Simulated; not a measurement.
# N2Sm2, PBE: a self-consistent calculation at fixed positions

Program: an electronic-structure code (development build), plane waves with its own PAW datasets. The cell matches entry 1537955 of the Crystallography Open Database, at 0.964 times its volume per atom.

## Input

Lengths are in Å, energies in eV and positions fractional. Keys for the starting density, mixing and convergence are left out.

```yaml
crystal:
  lattice:
    - [2.48331307, 4.96662614, 2.48331307]
    - [2.48331307, 0.0, 2.48331307]
    - [-2.48331307, 0.0, 2.48331307]
  atoms:
    - { symbol: "N", position: [0.0, 0.0, 0.0] }
    - { symbol: "N", position: [0.5, 0.0, 0.5] }
    - { symbol: Sm, position: [0.0, 0.5, 0.5], spin: 5.0 }
    - { symbol: Sm, position: [0.5, 0.5, 0.0], spin: 5.0 }
kpoints:
  mp_grid: { grid: [4, 6, 5], shift: [0.5, 0.0, 0.0] }
magnetization:
  spin_polarized: true
scf:
  occupations: { method: fermi_dirac }
hamiltonian:
  pseudopotentials: { kind: paw }
  xc: pbe
basis:
  ecutwfc: 420
```

## Result

- Free energy: -17261.5634 eV per cell, -4315.3909 eV per atom (its zero depends on the PAW datasets)
- Energy extrapolated to zero smearing: -17261.3743 eV per cell
- Valence electrons: 42
- k-points at the start of the run: 60 (the crystal's symmetry wasn't imposed)
- Spin: collinear
- Total spin moment of the cell: about 10.0 μB

Electrons near each atom are the smooth valence density's integral over a sphere (radii in Å: N 1.02, Sm 1.40). The spheres may overlap, only waves up to 11 Å⁻¹ are summed, and the values aren't ionic charges. The spin moments are the program's own, from other spheres that don't overlap.

| Atom | Electrons | Spin moment, μB |
|---|---|---|
| N 1 | 4.80 | -0.32 |
| N 2 | 4.80 | -0.32 |
| Sm 3 | 13.85 | 5.04 |
| Sm 4 | 13.85 | 5.04 |

Long-wave Fourier components of the smooth valence density, as its integral over the cell times exp(-iG·r), in electrons:

| h k l | d, Å | Re | Im |
|---|---|---|---|
| 0 1 0 | 2.868 | -9.88 | 0.00 |
| 1 0 1 | 2.868 | -9.88 | 0.00 |
| 1 0 -1 | 2.868 | -9.88 | 0.00 |
| 2 1 0 | 2.868 | -9.88 | 0.00 |
| 1 1 1 | 2.483 | 19.9 | 0.00 |
| 1 1 -1 | 2.483 | 19.9 | 0.00 |
| 2 0 0 | 2.483 | 19.9 | 0.00 |
| 0 0 2 | 1.756 | 10.8 | 0.00 |
| 1 -1 1 | 1.756 | 10.8 | 0.00 |
| 1 -1 -1 | 1.756 | 10.8 | 0.00 |
| 2 2 0 | 1.756 | 10.8 | 0.00 |
| 3 1 1 | 1.756 | 10.8 | 0.00 |
| 3 1 -1 | 1.756 | 10.8 | 0.00 |
| 0 1 2 | 1.498 | -3.22 | 0.00 |

This state isn't known to be the ground state. An open f shell has many self-consistent states, and a run often ends in a higher one.
